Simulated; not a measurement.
# Ga9As9Sn3Ti3Pt3, PBE: a self-consistent calculation at fixed positions

Program: an electronic-structure code (development build), plane waves with its own PAW datasets. The cell is a stack of two films. It was generated, and needn't be a real material.

## Input

Lengths are in Å, energies in eV and positions fractional. Keys for the starting density, mixing and convergence are left out.

```yaml
crystal:
  lattice:
    - [4.197692, -0.03229, -0.005594]
    - [2.070882, 3.62702, -0.012654]
    - [-0.053221, -0.108282, 40.248485]
  atoms:
    - { symbol: Ga, position: [0.386995, 0.923148, 0.030934] }
    - { symbol: Ga, position: [0.730039, 0.234457, 0.108656] }
    - { symbol: Ga, position: [0.063536, 0.546922, 0.185196] }
    - { symbol: Ga, position: [0.370065, 0.924905, 0.26317] }
    - { symbol: Ga, position: [0.716275, 0.226292, 0.338877] }
    - { symbol: Ga, position: [0.059828, 0.537403, 0.419682] }
    - { symbol: Ga, position: [0.422383, 0.868965, 0.494895] }
    - { symbol: Ga, position: [0.711785, 0.225925, 0.576786] }
    - { symbol: Ga, position: [0.073686, 0.552101, 0.653213] }
    - { symbol: As, position: [0.718694, 0.223035, 0.050427] }
    - { symbol: As, position: [0.045693, 0.576965, 0.127384] }
    - { symbol: As, position: [0.388513, 0.923581, 0.204996] }
    - { symbol: As, position: [0.719404, 0.220614, 0.281031] }
    - { symbol: As, position: [0.050529, 0.603526, 0.361056] }
    - { symbol: As, position: [0.382502, 0.902908, 0.437972] }
    - { symbol: As, position: [0.725102, 0.232898, 0.513575] }
    - { symbol: As, position: [0.062361, 0.567267, 0.59268] }
    - { symbol: As, position: [0.359512, 0.920018, 0.671266] }
    - { symbol: Sn, position: [0.427554, 0.369695, 0.775032] }
    - { symbol: Sn, position: [0.762273, 0.716737, 0.87155] }
    - { symbol: Sn, position: [0.073115, 0.053272, 0.959731] }
    - { symbol: Ti, position: [0.744503, 0.75118, 0.727624] }
    - { symbol: Ti, position: [0.073396, 0.059965, 0.821883] }
    - { symbol: Ti, position: [0.430546, 0.380374, 0.916502] }
    - { symbol: Pt, position: [0.086112, 0.032726, 0.751423] }
    - { symbol: Pt, position: [0.426462, 0.386091, 0.845286] }
    - { symbol: Pt, position: [0.740738, 0.724807, 0.939954] }
kpoints:
  mp_grid: { grid: [5, 5, 1], shift: [0.5, 0.5, 0.0] }
magnetization:
  spin_polarized: false
scf:
  occupations: { method: fermi_dirac }
  lower_state_search: "off"
hamiltonian:
  pseudopotentials: { kind: paw }
  xc: pbe
basis:
  ecutwfc: 420
```

## Result

- Free energy: -140901.7033 eV per cell, -5218.5816 eV per atom (its zero depends on the PAW datasets)
- Energy extrapolated to zero smearing: -140901.5878 eV per cell
- Valence electrons: 384
- k-points at the start of the run: 13
- Spin: not polarised

Electrons near each atom are the smooth valence density's integral over a sphere (radii in Å: Ga 1.40, As 1.40, Sn 1.40, Ti 1.40, Pt 1.40). The spheres may overlap, only waves up to 11 Å⁻¹ are summed, and the values aren't ionic charges.

| Atom | Electrons |
|---|---|
| Ga 1 | 11.90 |
| Ga 2 | 12.12 |
| Ga 3 | 12.14 |
| Ga 4 | 12.14 |
| Ga 5 | 12.09 |
| Ga 6 | 12.10 |
| Ga 7 | 12.17 |
| Ga 8 | 12.05 |
| Ga 9 | 12.11 |
| As 10 | 14.19 |
| As 11 | 14.21 |
| As 12 | 14.20 |
| As 13 | 14.22 |
| As 14 | 14.14 |
| As 15 | 14.23 |
| As 16 | 14.14 |
| As 17 | 14.18 |
| As 18 | 14.10 |
| Sn 19 | 12.55 |
| Sn 20 | 12.51 |
| Sn 21 | 12.55 |
| Ti 22 | 10.90 |
| Ti 23 | 10.89 |
| Ti 24 | 10.98 |
| Pt 25 | 17.31 |
| Pt 26 | 17.30 |
| Pt 27 | 17.38 |

Long-wave Fourier components of the smooth valence density, as its integral over the cell times exp(-iG·r), in electrons:

| h k l | d, Å | Re | Im |
|---|---|---|---|
| 0 0 1 | 40.248 | 10.9 | 19.9 |
| 0 0 2 | 20.124 | -10.3 | 16.6 |
| 0 0 3 | 13.416 | -12.5 | 2.10 |
| 0 0 4 | 10.062 | -3.72 | 3.53 |
| 0 0 5 | 8.050 | -7.47 | 4.87 |
| 0 0 6 | 6.708 | -15.0 | 6.95 |
| 0 0 7 | 5.750 | -11.3 | -5.38 |
| 0 0 8 | 5.031 | -6.82 | 4.13 |
| 0 0 9 | 4.472 | -22.0 | 6.04 |
| 0 0 10 | 4.025 | -42.4 | -6.61 |
| 1 0 0 | 3.661 | -0.79 | 0.19 |
| 0 0 11 | 3.659 | -39.8 | -55.5 |
| 1 0 1 | 3.646 | 2.49 | 11.6 |
| 1 0 -1 | 3.646 | -17.5 | 11.6 |

This state isn't known to be the ground state.
